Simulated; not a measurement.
# LaTe, a composed functional: a self-consistent calculation at fixed positions

Program: an electronic-structure code (development build), plane waves with its own PAW datasets. The cell is a known structure type with other elements put in, at an estimated volume. It was generated, and needn't be a real material.

## Input

Lengths are in Å, energies in eV and positions fractional. Keys for the starting density, mixing and convergence are left out.

```yaml
crystal:
  lattice:
    - [0.0, 3.158295, 3.158295]
    - [3.158295, 0.0, 3.158295]
    - [3.158295, 3.158295, 0.0]
  atoms:
    - { symbol: La, position: [0.0, 0.0, 0.0] }
    - { symbol: Te, position: [0.5, 0.5, 0.5] }
kpoints:
  mp_grid: { grid: [3, 3, 3], shift: [0, 0, 0] }
magnetization:
  spin_polarized: false
scf:
  occupations: { method: methfessel_paxton, width: 0.0409 }
hamiltonian:
  pseudopotentials: { kind: paw }
  xc: { exchange: pbe, correlation: pbe, exx: { coeff: 0.075 } }
basis:
  ecutwfc: 420
```

## Result

The hybrid ran on the mesh above. Its free energy and density were then corrected to a 5×5×5 mesh, by adding the change that a PBE run showed between the two meshes.

- Free energy: -13235.2842 eV per cell, -6617.6421 eV per atom (its zero depends on the PAW datasets)
- Valence electrons: 27
- k-points at the start of the run: 4
- Spin: not polarised

Electrons near each atom are the smooth valence density's integral over a sphere (radii in Å: La 1.40, Te 1.40). The spheres may overlap, only waves up to 11 Å⁻¹ are summed, and the values aren't ionic charges.

| Atom | Electrons |
|---|---|
| La 1 | 8.22 |
| Te 2 | 14.32 |

Long-wave Fourier components of the smooth valence density, as its integral over the cell times exp(-iG·r), in electrons:

| h k l | d, Å | Re | Im |
|---|---|---|---|
| 0 0 1 | 3.647 | -5.67 | 0.00 |
| 0 1 0 | 3.647 | -5.67 | 0.00 |
| 1 0 0 | 3.647 | -5.67 | 0.00 |
| 1 1 1 | 3.647 | -5.67 | 0.00 |
| 0 1 1 | 3.158 | 14.1 | 0.00 |
| 1 0 1 | 3.158 | 14.1 | 0.00 |
| 1 1 0 | 3.158 | 14.1 | 0.00 |
| 0 1 -1 | 2.233 | 8.94 | 0.00 |
| 1 0 -1 | 2.233 | 8.94 | 0.00 |
| 1 1 2 | 2.233 | 8.94 | 0.00 |
| 1 2 1 | 2.233 | 8.94 | 0.00 |
| 1 -1 0 | 2.233 | 8.94 | 0.00 |
| 2 1 1 | 2.233 | 8.94 | 0.00 |
| 0 1 2 | 1.905 | -4.37 | 0.00 |

This state isn't known to be the ground state.
